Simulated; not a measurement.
# Pb4Pd2, HSE06: a self-consistent calculation at fixed positions

Program: an electronic-structure code (development build), plane waves with its own PAW datasets. The cell is strained, with displaced atoms. It was generated, and needn't be a real material.

## Input

Lengths are in Å, energies in eV and positions fractional. Keys for the starting density, mixing and convergence are left out.

```yaml
crystal:
  lattice:
    - [-3.356424, 3.586131, 2.97971]
    - [3.444444, -3.507614, 2.990868]
    - [3.293254, 3.444444, -2.887517]
  atoms:
    - { symbol: Pb, position: [0.658012, 0.145713, 0.821248] }
    - { symbol: Pb, position: [0.166112, 0.366567, 0.527933] }
    - { symbol: Pb, position: [0.343559, 0.851862, 0.205181] }
    - { symbol: Pb, position: [0.831063, 0.636113, 0.470063] }
    - { symbol: Pd, position: [0.241896, 0.215957, 0.963755] }
    - { symbol: Pd, position: [0.738556, 0.773021, 0.01046] }
kpoints:
  mp_grid: { grid: [2, 2, 2], shift: [0, 0, 0] }
magnetization:
  spin_polarized: false
scf:
  occupations: { method: fermi_dirac }
hamiltonian:
  pseudopotentials: { kind: paw }
  xc: hse06
basis:
  ecutwfc: 420
```

## Result

The hybrid ran on the mesh above. Its free energy and density were then corrected to a 4×4×4 mesh, by adding the change that a PBE run showed between the two meshes.

- Free energy: -61592.1931 eV per cell, -10265.3655 eV per atom (its zero depends on the PAW datasets)
- Valence electrons: 92
- k-points at the start of the run: 8
- Spin: not polarised

Electrons near each atom are the smooth valence density's integral over a sphere (radii in Å: Pb 1.40, Pd 1.40). The spheres may overlap, only waves up to 11 Å⁻¹ are summed, and the values aren't ionic charges.

| Atom | Electrons |
|---|---|
| Pb 1 | 12.03 |
| Pb 2 | 12.00 |
| Pb 3 | 12.00 |
| Pb 4 | 12.00 |
| Pd 5 | 17.28 |
| Pd 6 | 17.28 |

Long-wave Fourier components of the smooth valence density, as the integral over the cell of the density times exp(-iG·r), in electrons:

| h k l | d, Å | Re | Im |
|---|---|---|---|
| 1 -1 0 | 4.909 | 15.4 | 1.19 |
| 0 0 1 | 4.817 | 16.5 | 1.66 |
| 1 0 0 | 4.610 | -1.46 | 0.13 |
| 0 1 0 | 4.535 | 4.07 | 0.40 |
| 0 1 -1 | 4.490 | 0.71 | -1.19 |
| 1 0 -1 | 4.400 | -5.85 | 0.99 |
| 1 -1 1 | 3.514 | 10.4 | 3.31 |
| 1 -1 -1 | 3.367 | 16.6 | -1.67 |
| 1 1 -1 | 2.983 | 6.40 | 0.84 |
| 2 -1 0 | 2.790 | 15.9 | -0.16 |
| 1 0 1 | 2.788 | -15.0 | 1.52 |
| 1 -2 1 | 2.768 | 24.6 | 0.13 |
| 1 -2 0 | 2.740 | -13.4 | -0.20 |
| 0 1 1 | 2.734 | 30.4 | -0.18 |

This state isn't known to be the ground state.
